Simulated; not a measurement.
# TiTb2In8Ge, r2SCAN: a self-consistent calculation at fixed positions

Program: an electronic-structure code (development build), plane waves with its own PAW datasets. The cell is a crystal's, with a point defect. It was generated, and needn't be a real material.

## Input

Lengths are in Å, energies in eV and positions fractional. Keys for the starting density, mixing and convergence are left out.

```yaml
crystal:
  lattice:
    - [4.627663, -0.081494, 0.141447]
    - [-0.081494, 4.710585, -0.005912]
    - [0.37118, -0.015514, 12.683244]
  atoms:
    - { symbol: Ti, position: [0.986521, 0.971269, 0.012606] }
    - { symbol: Tb, position: [0.997492, 0.981542, 0.300874] }
    - { symbol: Tb, position: [0.02194, 0.988796, 0.691696] }
    - { symbol: In, position: [0.488392, 0.981014, 0.487227] }
    - { symbol: In, position: [0.980461, 0.500268, 0.497743] }
    - { symbol: In, position: [0.536103, 0.009254, 0.122022] }
    - { symbol: In, position: [0.017529, 0.516759, 0.126411] }
    - { symbol: In, position: [0.49011, 0.971162, 0.865312] }
    - { symbol: In, position: [0.96047, 0.505413, 0.884291] }
    - { symbol: In, position: [0.506799, 0.476238, 0.298448] }
    - { symbol: In, position: [0.498805, 0.456858, 0.694917] }
    - { symbol: Ge, position: [0.474634, 0.453023, 0.525849] }
kpoints:
  mp_grid: { grid: [4, 4, 2], shift: [0.5, 0.0, 0.0] }
magnetization:
  spin_polarized: false
scf:
  occupations: { method: fermi_dirac }
  lower_state_search: standard
hamiltonian:
  pseudopotentials: { kind: paw }
  xc: r2scan
basis:
  ecutwfc: 500
```

## Result

- Free energy: -71602.1764 eV per cell, -5966.8480 eV per atom (its zero depends on the PAW datasets)
- Energy extrapolated to zero smearing: -71601.9684 eV per cell
- Valence electrons: 168
- k-points at the start of the run: 16
- Spin: not polarised

Electrons near each atom are the smooth valence density's integral over a sphere (radii in Å: Ti 1.40, Tb 1.40, In 1.40, Ge 1.40). The spheres may overlap, only waves up to 11 Å⁻¹ are summed, and the values aren't ionic charges.

| Atom | Electrons |
|---|---|
| Ti 1 | 10.96 |
| Tb 2 | 16.83 |
| Tb 3 | 16.82 |
| In 4 | 11.78 |
| In 5 | 11.82 |
| In 6 | 11.63 |
| In 7 | 11.60 |
| In 8 | 11.51 |
| In 9 | 11.50 |
| In 10 | 11.52 |
| In 11 | 11.83 |
| Ge 12 | 14.00 |

Long-wave Fourier components of the smooth valence density, as its integral over the cell times exp(-iG·r), in electrons:

| h k l | d, Å | Re | Im |
|---|---|---|---|
| 0 0 1 | 12.666 | -11.7 | -0.28 |
| 0 0 2 | 6.333 | 1.36 | -5.65 |
| 0 1 0 | 4.708 | 8.01 | 0.76 |
| 1 0 0 | 4.620 | 7.34 | 0.99 |
| 1 0 1 | 4.426 | 20.1 | 1.37 |
| 0 1 -1 | 4.415 | 14.5 | 8.11 |
| 0 1 1 | 4.412 | 17.2 | 3.89 |
| 1 0 -1 | 4.259 | 14.8 | 8.32 |
| 0 0 3 | 4.222 | -6.63 | 2.69 |
| 1 0 2 | 3.843 | -9.20 | 1.10 |
| 0 1 -2 | 3.780 | -6.67 | -2.03 |
| 0 1 2 | 3.777 | -13.7 | 2.88 |
| 1 0 -2 | 3.630 | -3.95 | 0.72 |
| 1 -1 0 | 3.356 | 9.74 | -10.3 |

This state isn't known to be the ground state.
